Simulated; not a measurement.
# Bi2LaNi2, PBE: a self-consistent calculation at fixed positions

Program: an electronic-structure code (development build), plane waves with its own PAW datasets. The cell is a known structure type with other elements put in, at an estimated volume. It was generated, and needn't be a real material.

## Input

Lengths are in Å, energies in eV and positions fractional. Keys for the starting density, mixing and convergence are left out.

```yaml
crystal:
  lattice:
    - [0.0, 4.441598, 0.0]
    - [4.441598, 0.0, 0.0]
    - [2.220799, 2.220799, -5.036591]
  atoms:
    - { symbol: Bi, position: [0.375, 0.375, 0.25] }
    - { symbol: Bi, position: [0.625, 0.625, 0.75] }
    - { symbol: La, position: [0.0, 0.0, 0.0] }
    - { symbol: Ni, position: [0.75, 0.25, 0.5] }
    - { symbol: Ni, position: [0.25, 0.75, 0.5] }
kpoints:
  mp_grid: { grid: [5, 5, 4], shift: [0.5, 0.5, 0.5] }
magnetization:
  spin_polarized: false
scf:
  occupations: { method: fermi_dirac }
  lower_state_search: "off"
hamiltonian:
  pseudopotentials: { kind: paw }
  xc: pbe
basis:
  ecutwfc: 420
```

## Result

- Free energy: -42722.7207 eV per cell, -8544.5441 eV per atom (its zero depends on the PAW datasets)
- Energy extrapolated to zero smearing: -42722.6852 eV per cell
- Valence electrons: 77
- k-points at the start of the run: 30
- Spin: not polarised

Electrons near each atom are the smooth valence density's integral over a sphere (radii in Å: Bi 1.40, La 1.40, Ni 1.38). The spheres may overlap, only waves up to 11 Å⁻¹ are summed, and the values aren't ionic charges.

| Atom | Electrons |
|---|---|
| Bi 1 | 13.30 |
| Bi 2 | 13.30 |
| La 3 | 8.26 |
| Ni 4 | 17.84 |
| Ni 5 | 17.84 |

Long-wave Fourier components of the smooth valence density, as its integral over the cell times exp(-iG·r), in electrons:

| h k l | d, Å | Re | Im |
|---|---|---|---|
| 0 0 1 | 5.037 | -25.0 | 0.00 |
| 0 1 0 | 4.064 | -8.48 | 0.00 |
| 0 1 1 | 4.064 | -8.48 | 0.00 |
| 1 0 0 | 4.064 | -8.48 | 0.00 |
| 1 0 1 | 4.064 | -8.48 | 0.00 |
| 1 1 1 | 3.141 | -7.13 | 0.00 |
| 1 -1 0 | 3.141 | -7.14 | 0.00 |
| 0 1 2 | 2.679 | 12.9 | 0.00 |
| 0 1 -1 | 2.679 | 12.9 | 0.00 |
| 1 0 2 | 2.679 | 12.9 | 0.00 |
| 1 0 -1 | 2.679 | 12.9 | 0.00 |
| 1 1 0 | 2.665 | 28.8 | 0.00 |
| 1 1 2 | 2.665 | 28.8 | 0.00 |
| 1 -1 1 | 2.665 | 28.8 | 0.00 |

This state isn't known to be the ground state.
